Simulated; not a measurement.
# B3LiCa4N5, a composed functional: a self-consistent calculation at fixed positions

Program: an electronic-structure code (development build), plane waves with its own PAW datasets. The cell is a crystal's, with a point defect. It was generated, and needn't be a real material.

## Input

Lengths are in Å, energies in eV and positions fractional. Keys for the starting density, mixing and convergence are left out.

```yaml
crystal:
  lattice:
    - [-3.598848, 3.640713, 3.573125]
    - [3.635115, -3.561616, 3.530296]
    - [3.624557, 3.587325, -3.494029]
  atoms:
    - { symbol: B, position: [0.001083, 0.494577, 0.496919] }
    - { symbol: B, position: [0.499973, 0.002435, 0.497066] }
    - { symbol: B, position: [0.501533, 0.499706, 0.999322] }
    - { symbol: Li, position: [0.003779, 0.996536, 0.998392] }
    - { symbol: Ca, position: [0.501107, 0.501169, 0.504054] }
    - { symbol: Ca, position: [0.499425, 0.000743, 0.996675] }
    - { symbol: Ca, position: [0.000603, 0.002305, 0.500587] }
    - { symbol: Ca, position: [0.000691, 0.497584, 0.997378] }
    - { symbol: "N", position: [0.99464, 0.307013, 0.304753] }
    - { symbol: "N", position: [0.312893, 0.003845, 0.318214] }
    - { symbol: "N", position: [0.000515, 0.686714, 0.689997] }
    - { symbol: "N", position: [0.684737, 0.99893, 0.691264] }
    - { symbol: "N", position: [0.31613, 0.31253, 0.002299] }
kpoints:
  mp_grid: { grid: [4, 4, 4], shift: [0.5, 0.0, 0.5] }
magnetization:
  spin_polarized: false
scf:
  occupations: { method: gaussian, width: 0.1256 }
  lower_state_search: "off"
hamiltonian:
  pseudopotentials: { kind: paw }
  xc: { exchange: pbe, correlation: vwn5 }
basis:
  ecutwfc: 420
```

## Result

- Free energy: -10007.1843 eV per cell, -769.7834 eV per atom (its zero depends on the PAW datasets)
- Energy extrapolated to zero smearing: -10007.1589 eV per cell
- Valence electrons: 77
- k-points at the start of the run: 32
- Spin: not polarised

Electrons near each atom are the smooth valence density's integral over a sphere (radii in Å: B 1.15, Li 1.40, Ca 1.40, N 1.02). The spheres may overlap, only waves up to 11 Å⁻¹ are summed, and the values aren't ionic charges.

| Atom | Electrons |
|---|---|
| B 1 | 4.19 |
| B 2 | 4.35 |
| B 3 | 3.46 |
| Li 4 | 2.93 |
| Ca 5 | 8.47 |
| Ca 6 | 8.49 |
| Ca 7 | 8.48 |
| Ca 8 | 8.48 |
| N 9 | 5.11 |
| N 10 | 5.15 |
| N 11 | 5.06 |
| N 12 | 5.09 |
| N 13 | 5.10 |

Long-wave Fourier components of the smooth valence density, as its integral over the cell times exp(-iG·r), in electrons:

| h k l | d, Å | Re | Im |
|---|---|---|---|
| 0 0 1 | 5.139 | -1.79 | 0.48 |
| 1 0 0 | 5.122 | 3.79 | -4.10 |
| 1 -1 0 | 5.104 | -2.00 | -0.05 |
| 0 1 0 | 5.102 | 4.13 | -4.58 |
| 1 0 -1 | 5.051 | 4.06 | -3.71 |
| 0 1 -1 | 5.010 | 4.11 | -4.05 |
| 1 -1 -1 | 3.630 | -12.7 | 0.28 |
| 1 -1 1 | 3.613 | -12.5 | -0.09 |
| 1 1 -1 | 3.551 | -5.27 | 3.01 |
| 0 1 1 | 2.978 | -9.11 | -3.35 |
| 1 0 1 | 2.978 | -8.39 | -3.36 |
| 2 -1 0 | 2.954 | -8.89 | -3.02 |
| 1 1 0 | 2.953 | -7.15 | 1.92 |
| 2 -1 -1 | 2.945 | -8.71 | -3.26 |

This state isn't known to be the ground state.
